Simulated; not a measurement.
# CdMgAs, HSE06 with spin-orbit coupling: a self-consistent calculation at fixed positions

Program: an electronic-structure code (development build), plane waves with its own PAW datasets. The cell is a known structure type with other elements put in, then strained and with its atoms displaced. It was generated, and needn't be a real material.

## Input

Lengths are in Å, energies in eV and positions fractional. Keys for the starting density, mixing and convergence are left out.

```yaml
crystal:
  lattice:
    - [0.019182, 3.284186, 3.288221]
    - [3.283385, 0.002719, 3.304684]
    - [3.269565, 3.286828, 0.016539]
  atoms:
    - { symbol: Cd, position: [0.215199, 0.296282, 0.211451] }
    - { symbol: Mg, position: [0.989566, 0.960346, 0.017644] }
    - { symbol: As, position: [0.491912, 0.441526, 0.597539] }
kpoints:
  mp_grid: { grid: [3, 3, 3], shift: [0, 0, 0] }
magnetization:
  noncollinear: true
  spin_orbit: true
scf:
  occupations: { method: fermi_dirac }
hamiltonian:
  pseudopotentials: { kind: paw_fr }
  xc: hse06
basis:
  ecutwfc: 420
```

## Result

The hybrid ran on the mesh above. Its free energy and density were then corrected to a 5×5×5 mesh, by adding the change that a PBE run showed between the two meshes.

- Free energy: -15037.0198 eV per cell, -5012.3399 eV per atom (its zero depends on the PAW datasets)
- Valence electrons: 45
- k-points at the start of the run: 14
- Spin: spinor wavefunctions, with every site's spin moment under 0.01 μB

Electrons near each atom are the smooth valence density's integral over a sphere (radii in Å: Cd 1.40, Mg 1.40, As 1.40). The spheres may overlap, only waves up to 11 Å⁻¹ are summed, and the values aren't ionic charges.

| Atom | Electrons |
|---|---|
| Cd 1 | 18.98 |
| Mg 2 | 8.87 |
| As 3 | 14.05 |

Long-wave Fourier components of the smooth valence density, as its integral over the cell times exp(-iG·r), in electrons:

| h k l | d, Å | Re | Im |
|---|---|---|---|
| 1 1 1 | 3.802 | -6.31 | 18.9 |
| 0 1 0 | 3.798 | -7.68 | -16.9 |
| 0 0 1 | 3.776 | 1.97 | -9.10 |
| 1 0 0 | 3.772 | -0.43 | -15.0 |
| 1 1 0 | 3.288 | 2.48 | 7.65 |
| 1 0 1 | 3.284 | 3.54 | -12.4 |
| 0 1 1 | 3.267 | 3.37 | -0.87 |
| 1 2 1 | 2.329 | 24.5 | 2.82 |
| 2 1 1 | 2.324 | 24.2 | 4.64 |
| 0 1 -1 | 2.324 | 19.8 | 3.43 |
| 1 1 2 | 2.318 | 21.8 | -0.93 |
| 1 -1 0 | 2.314 | 23.3 | 1.64 |
| 1 0 -1 | 2.306 | 23.4 | 5.85 |
| 2 2 1 | 1.987 | -1.06 | -7.76 |

This state isn't known to be the ground state.
